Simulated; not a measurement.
# Sn4S4, PBE: a self-consistent calculation at fixed positions

Program: an electronic-structure code (development build), plane waves with its own PAW datasets. The cell is strained, with displaced atoms. It was generated, and needn't be a real material.

## Input

Lengths are in Å, energies in eV and positions fractional. Keys for the starting density, mixing and convergence are left out.

```yaml
crystal:
  lattice:
    - [3.986122, 0.135141, 0.060829]
    - [0.147025, 4.430201, -0.025901]
    - [0.170872, -0.066875, 11.285133]
  atoms:
    - { symbol: Sn, position: [0.286416, 0.094481, 0.088328] }
    - { symbol: Sn, position: [0.289679, 0.380236, 0.620072] }
    - { symbol: Sn, position: [0.712186, 0.870301, 0.898019] }
    - { symbol: Sn, position: [0.678793, 0.640994, 0.36769] }
    - { symbol: S, position: [0.722179, 0.521352, 0.139035] }
    - { symbol: S, position: [0.705598, 0.925068, 0.648725] }
    - { symbol: S, position: [0.305528, 0.496181, 0.867613] }
    - { symbol: S, position: [0.185709, 0.034981, 0.333956] }
kpoints:
  mp_grid: { grid: [5, 4, 2], shift: [0.5, 0.5, 0.5] }
magnetization:
  spin_polarized: false
scf:
  occupations: { method: cold, width: 0.0317 }
  lower_state_search: "off"
hamiltonian:
  pseudopotentials: { kind: paw }
  xc: pbe
basis:
  ecutwfc: 420
```

## Result

- Free energy: -27707.7536 eV per cell, -3463.4692 eV per atom (its zero depends on the PAW datasets)
- Energy extrapolated to zero smearing: -27707.7536 eV per cell
- Valence electrons: 80
- k-points at the start of the run: 20
- Spin: not polarised

Electrons near each atom are the smooth valence density's integral over a sphere (radii in Å: Sn 1.40, S 1.32). The spheres may overlap, only waves up to 11 Å⁻¹ are summed, and the values aren't ionic charges.

| Atom | Electrons |
|---|---|
| Sn 1 | 12.07 |
| Sn 2 | 12.01 |
| Sn 3 | 12.18 |
| Sn 4 | 12.07 |
| S 5 | 5.26 |
| S 6 | 5.23 |
| S 7 | 5.32 |
| S 8 | 5.24 |

Long-wave Fourier components of the smooth valence density, as its integral over the cell times exp(-iG·r), in electrons:

| h k l | d, Å | Re | Im |
|---|---|---|---|
| 0 0 1 | 11.280 | 4.54 | -0.28 |
| 0 0 2 | 5.640 | 3.13 | 0.35 |
| 0 1 0 | 4.422 | 1.13 | 4.18 |
| 0 1 -1 | 4.136 | 11.8 | 1.44 |
| 0 1 1 | 4.099 | 14.6 | -0.46 |
| 1 0 0 | 3.978 | -12.7 | -0.35 |
| 1 0 1 | 3.789 | 1.29 | -1.15 |
| 0 0 3 | 3.760 | 10.6 | 2.58 |
| 1 0 -1 | 3.716 | -2.30 | 1.28 |
| 0 1 -2 | 3.503 | 25.2 | -1.60 |
| 0 1 2 | 3.458 | -17.7 | -1.52 |
| 1 0 2 | 3.299 | -22.4 | -2.82 |
| 1 0 -2 | 3.204 | 19.4 | -1.74 |
| 1 1 0 | 3.062 | -20.9 | -2.59 |

This state isn't known to be the ground state.
